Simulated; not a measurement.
# Br8La2, a composed functional: a self-consistent calculation at fixed positions

Program: an electronic-structure code (development build), plane waves with its own PAW datasets. The cell is a known structure type with other elements put in, then strained and with its atoms displaced. It was generated, and needn't be a real material.

## Input

Lengths are in Å, energies in eV and positions fractional. Keys for the starting density, mixing and convergence are left out.

```yaml
crystal:
  lattice:
    - [-0.248354, 7.607313, 0.027314]
    - [6.819269, -4.021731, -0.218175]
    - [-0.532453, 3.799201, -6.422524]
  atoms:
    - { symbol: Br, position: [0.178074, 0.212852, 0.839771] }
    - { symbol: Br, position: [0.810625, 0.78838, 0.163842] }
    - { symbol: Br, position: [0.29202, 0.765321, 0.179607] }
    - { symbol: Br, position: [0.717438, 0.236875, 0.809621] }
    - { symbol: Br, position: [0.279026, 0.743876, 0.702747] }
    - { symbol: Br, position: [0.239833, 0.258927, 0.295033] }
    - { symbol: Br, position: [0.715451, 0.255227, 0.304232] }
    - { symbol: Br, position: [0.764337, 0.745321, 0.691221] }
    - { symbol: La, position: [0.28103, 0.991931, 0.992846] }
    - { symbol: La, position: [0.716364, 0.998458, 0.006593] }
kpoints:
  mp_grid: { grid: [2, 2, 2], shift: [0, 0, 0] }
magnetization:
  spin_polarized: false
scf:
  occupations: { method: fermi_dirac }
hamiltonian:
  pseudopotentials: { kind: paw }
  xc: { preset: r2scan0, exx: 0.219 }
basis:
  ecutwfc: 500
```

## Result

The hybrid ran on the mesh above. Its free energy and density were then corrected to a 3×3×3 mesh, by adding the change that an r2SCAN run showed between the two meshes.

- Free energy: -34877.3233 eV per cell, -3487.7323 eV per atom (its zero depends on the PAW datasets)
- Valence electrons: 78
- k-points at the start of the run: 8
- Spin: not polarised

Electrons near each atom are the smooth valence density's integral over a sphere (radii in Å: Br 1.40, La 1.40). The spheres may overlap, only waves up to 11 Å⁻¹ are summed, and the values aren't ionic charges.

| Atom | Electrons |
|---|---|
| Br 1 | 6.16 |
| Br 2 | 6.18 |
| Br 3 | 6.37 |
| Br 4 | 6.30 |
| Br 5 | 6.15 |
| Br 6 | 6.04 |
| Br 7 | 6.10 |
| Br 8 | 6.05 |
| La 9 | 8.56 |
| La 10 | 8.57 |

Long-wave Fourier components of the smooth valence density, as its integral over the cell times exp(-iG·r), in electrons:

| h k l | d, Å | Re | Im |
|---|---|---|---|
| 0 1 0 | 6.684 | 20.0 | 0.49 |
| 0 0 1 | 6.446 | 20.2 | 0.05 |
| 1 -1 1 | 6.045 | -3.11 | 0.03 |
| 1 -1 0 | 5.981 | -3.40 | 0.61 |
| 1 0 0 | 5.796 | -2.63 | 0.23 |
| 1 0 1 | 5.707 | -2.17 | -0.17 |
| 0 1 -1 | 4.718 | 17.0 | 0.41 |
| 0 1 1 | 4.565 | 13.5 | 0.45 |
| 1 -2 1 | 3.812 | -1.35 | 0.56 |
| 2 -1 1 | 3.798 | -9.92 | 0.18 |
| 1 -2 0 | 3.755 | -0.97 | 0.18 |
| 1 -1 2 | 3.653 | 0.43 | -0.57 |
| 1 1 0 | 3.619 | -0.75 | -0.18 |
| 1 -1 -1 | 3.611 | -0.99 | 0.84 |

This state isn't known to be the ground state.
